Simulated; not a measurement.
# Fe2Se2, r2SCAN +U: a self-consistent calculation at fixed positions

Program: an electronic-structure code (development build), plane waves with its own PAW datasets. The cell is a known structure type with other elements put in, at an estimated volume. It was generated, and needn't be a real material.

## Input

Lengths are in Å, energies in eV and positions fractional. Keys for the starting density, mixing and convergence are left out.

```yaml
crystal:
  lattice:
    - [0.0, 2.590202, 2.590202]
    - [5.180404, 0.0, 5.180404]
    - [2.590202, 2.590202, 0.0]
  atoms:
    - { symbol: Fe, position: [0.0, 0.0, 0.0] }
    - { symbol: Fe, position: [0.0, 0.5, 0.0] }
    - { symbol: Se, position: [0.5, 0.25, 0.5] }
    - { symbol: Se, position: [0.5, 0.75, 0.5] }
kpoints:
  mp_grid: { grid: [6, 3, 6], shift: [0.0, 0.5, 0.0] }
magnetization:
  spin_polarized: true
scf:
  occupations: { method: fermi_dirac }
hamiltonian:
  pseudopotentials: { kind: paw }
  xc: r2scan
  hubbard:
    projectors: atomic
    sites: [{ species: Fe, l: d, u_eff: 3.17 }]
    double_counting: amf
basis:
  ecutwfc: 500
```

## Result

- Free energy: -19931.7073 eV per cell, -4982.9268 eV per atom (its zero depends on the PAW datasets)
- Energy extrapolated to zero smearing: -19931.7073 eV per cell
- Valence electrons: 64
- k-points at the start of the run: 56 (the crystal's symmetry wasn't imposed)
- Spin: collinear, with every site's spin moment under 0.01 μB

Electrons near each atom are the smooth valence density's integral over a sphere (radii in Å: Fe 1.40, Se 1.40). The spheres may overlap, only waves up to 11 Å⁻¹ are summed, and the values aren't ionic charges.

| Atom | Electrons |
|---|---|
| Fe 1 | 15.22 |
| Fe 2 | 15.22 |
| Se 3 | 15.28 |
| Se 4 | 15.28 |

Long-wave Fourier components of the smooth valence density, as the integral over the cell of the density times exp(-iG·r), in electrons:

| h k l | d, Å | Re | Im |
|---|---|---|---|
| 0 0 1 | 2.991 | 0.78 | 0.00 |
| 0 2 0 | 2.991 | 0.72 | 0.00 |
| 1 0 0 | 2.991 | 0.78 | 0.00 |
| 1 2 1 | 2.991 | 0.78 | 0.00 |
| 0 2 1 | 2.590 | 40.3 | 0.00 |
| 1 0 1 | 2.590 | 40.3 | 0.00 |
| 1 2 0 | 2.590 | 40.3 | 0.00 |
| 0 2 -1 | 1.831 | 29.5 | 0.00 |
| 1 0 -1 | 1.831 | 29.7 | 0.00 |
| 1 2 2 | 1.831 | 29.7 | 0.00 |
| 1 4 1 | 1.831 | 29.5 | 0.00 |
| 1 -2 0 | 1.831 | 29.5 | 0.00 |
| 2 2 1 | 1.831 | 29.7 | 0.00 |
| 0 2 2 | 1.562 | 1.14 | 0.00 |

This state isn't known to be the ground state.
